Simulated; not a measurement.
# Ca2Na2C3O9, PBE: a self-consistent calculation at fixed positions

Program: an electronic-structure code (development build), plane waves with its own PAW datasets. The cell is strained, with displaced atoms. It was generated, and needn't be a real material.

## Input

Lengths are in Å, energies in eV and positions fractional. Keys for the starting density, mixing and convergence are left out.

```yaml
crystal:
  lattice:
    - [-4.777289, 0.018199, -0.003881]
    - [0.023081, -5.382224, 3.498598]
    - [-0.017504, 5.395214, 3.518759]
  atoms:
    - { symbol: Ca, position: [0.517799, 0.768626, 0.225087] }
    - { symbol: Ca, position: [0.485583, 0.206462, 0.775548] }
    - { symbol: Na, position: [0.993464, 0.915531, 0.919326] }
    - { symbol: Na, position: [0.500069, 0.617998, 0.61516] }
    - { symbol: C, position: [0.03376, 0.859292, 0.463481] }
    - { symbol: C, position: [0.988376, 0.459711, 0.874296] }
    - { symbol: O, position: [0.993076, 0.863241, 0.257167] }
    - { symbol: O, position: [0.003792, 0.270305, 0.879383] }
    - { symbol: O, position: [0.781057, 0.85588, 0.552068] }
    - { symbol: O, position: [0.211357, 0.573657, 0.889003] }
    - { symbol: O, position: [0.236512, 0.869509, 0.564737] }
    - { symbol: O, position: [0.779622, 0.559945, 0.866359] }
    - { symbol: C, position: [0.499086, 0.22516, 0.224351] }
    - { symbol: O, position: [0.499023, 0.048358, 0.056429] }
    - { symbol: O, position: [0.502799, 0.210481, 0.410392] }
    - { symbol: O, position: [0.471908, 0.405451, 0.214047] }
kpoints:
  mp_grid: { grid: [4, 3, 3], shift: [0.5, 0.0, 0.5] }
magnetization:
  spin_polarized: false
scf:
  occupations: { method: fermi_dirac }
  lower_state_search: "off"
hamiltonian:
  pseudopotentials: { kind: paw }
  xc: pbe
basis:
  ecutwfc: 420
```

## Result

- Free energy: -12474.3785 eV per cell, -779.6487 eV per atom (its zero depends on the PAW datasets)
- Energy extrapolated to zero smearing: -12474.3785 eV per cell
- Valence electrons: 104
- k-points at the start of the run: 18
- Spin: not polarised

Electrons near each atom are the smooth valence density's integral over a sphere (radii in Å: Ca 1.40, Na 1.40, C 1.06, O 0.95). The spheres may overlap, only waves up to 11 Å⁻¹ are summed, and the values aren't ionic charges.

| Atom | Electrons |
|---|---|
| Ca 1 | 8.62 |
| Ca 2 | 8.55 |
| Na 3 | 8.42 |
| Na 4 | 8.61 |
| C 5 | 6.18 |
| C 6 | 6.68 |
| O 7 | 5.89 |
| O 8 | 6.07 |
| O 9 | 5.96 |
| O 10 | 6.04 |
| O 11 | 6.22 |
| O 12 | 6.15 |
| C 13 | 6.95 |
| O 14 | 6.13 |
| O 15 | 6.07 |
| O 16 | 6.15 |

Long-wave Fourier components of the smooth valence density, as the integral over the cell of the density times exp(-iG·r), in electrons:

| h k l | d, Å | Re | Im |
|---|---|---|---|
| 0 0 1 | 5.891 | 6.51 | 7.26 |
| 0 1 0 | 5.871 | 5.69 | 9.83 |
| 0 1 -1 | 5.389 | -8.34 | -1.20 |
| 1 0 0 | 4.777 | -13.9 | -0.68 |
| 1 0 1 | 3.715 | 11.0 | 11.9 |
| 1 -1 0 | 3.715 | 9.12 | -12.2 |
| 1 0 -1 | 3.705 | 10.6 | -12.2 |
| 1 1 0 | 3.695 | 5.86 | 12.3 |
| 1 -1 1 | 3.588 | -9.44 | -0.98 |
| 1 1 -1 | 3.561 | -13.5 | 1.48 |
| 0 1 1 | 3.509 | -2.06 | -16.5 |
| 0 1 -2 | 3.203 | -2.05 | 10.9 |
| 0 2 -1 | 3.193 | -0.43 | -10.7 |
| 0 0 2 | 2.945 | -2.34 | 8.37 |

This state isn't known to be the ground state.
